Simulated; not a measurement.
# As8Pa4, RPBE: a self-consistent calculation at fixed positions

Program: an electronic-structure code (development build), plane waves with its own PAW datasets. The cell is a known structure type with other elements put in, at an estimated volume, with no exact symmetry. It was generated, and needn't be a real material.

## Input

Lengths are in Å, energies in eV and positions fractional. Keys for the starting density, mixing and convergence are left out.

```yaml
crystal:
  lattice:
    - [8.0486192, 0.16692338, -0.22561172]
    - [0.08346169, 4.0352131, -0.08378249]
    - [-0.23104217, -0.17159796, 8.04081287]
  atoms:
    - { symbol: As, position: [0.999894, 0.467079, 0.326309] }
    - { symbol: As, position: [0.475864, 0.529778, 0.354888] }
    - { symbol: As, position: [0.250959, 0.062676, 0.658224] }
    - { symbol: As, position: [0.738504, 0.017749, 0.690562] }
    - { symbol: As, position: [0.008787, 0.023272, 0.002329] }
    - { symbol: As, position: [0.499986, 0.009077, 0.005091] }
    - { symbol: As, position: [0.244245, 0.526419, 0.011475] }
    - { symbol: As, position: [0.756635, 0.505502, 0.995662] }
    - { symbol: Pa, position: [0.022602, 0.518312, 0.743175] }
    - { symbol: Pa, position: [0.492297, 0.460635, 0.724207] }
    - { symbol: Pa, position: [0.245857, 0.011169, 0.271872] }
    - { symbol: Pa, position: [0.791659, 0.00647, 0.273469] }
kpoints:
  mp_grid: { grid: [3, 5, 3], shift: [0.5, 0.5, 0.0] }
magnetization:
  spin_polarized: false
scf:
  occupations: { method: fermi_dirac }
  lower_state_search: "off"
hamiltonian:
  pseudopotentials: { kind: paw }
  xc: rpbe
basis:
  ecutwfc: 420
```

## Result

- Free energy: -93568.6965 eV per cell, -7797.3914 eV per atom (its zero depends on the PAW datasets)
- Energy extrapolated to zero smearing: -93568.5525 eV per cell
- Valence electrons: 172
- k-points at the start of the run: 23
- Spin: not polarised

Electrons near each atom are the smooth valence density's integral over a sphere (radii in Å: As 1.40, Pa 1.40). The spheres may overlap, only waves up to 11 Å⁻¹ are summed, and the values aren't ionic charges.

| Atom | Electrons |
|---|---|
| As 1 | 14.53 |
| As 2 | 14.20 |
| As 3 | 14.44 |
| As 4 | 14.23 |
| As 5 | 14.31 |
| As 6 | 14.04 |
| As 7 | 14.27 |
| As 8 | 14.11 |
| Pa 9 | 9.81 |
| Pa 10 | 9.84 |
| Pa 11 | 9.87 |
| Pa 12 | 9.79 |

Long-wave Fourier components of the smooth valence density, as its integral over the cell times exp(-iG·r), in electrons:

| h k l | d, Å | Re | Im |
|---|---|---|---|
| 1 0 0 | 8.034 | 3.16 | -5.44 |
| 0 0 1 | 8.026 | 22.8 | 0.07 |
| 1 0 -1 | 5.843 | 6.77 | 7.90 |
| 1 0 1 | 5.527 | 1.41 | -1.77 |
| 0 1 0 | 4.030 | -0.26 | -7.93 |
| 2 0 0 | 4.017 | 0.26 | 2.71 |
| 0 0 2 | 4.013 | -3.94 | 1.25 |
| 2 0 -1 | 3.675 | -9.30 | 11.4 |
| 1 0 -2 | 3.672 | -0.81 | -3.78 |
| 0 1 -1 | 3.661 | -3.05 | -9.99 |
| 1 1 0 | 3.661 | -1.77 | -0.33 |
| 1 -1 0 | 3.546 | 1.32 | 5.58 |
| 0 1 1 | 3.545 | 6.26 | 16.3 |
| 2 0 1 | 3.515 | 6.66 | -18.2 |

This state isn't known to be the ground state.
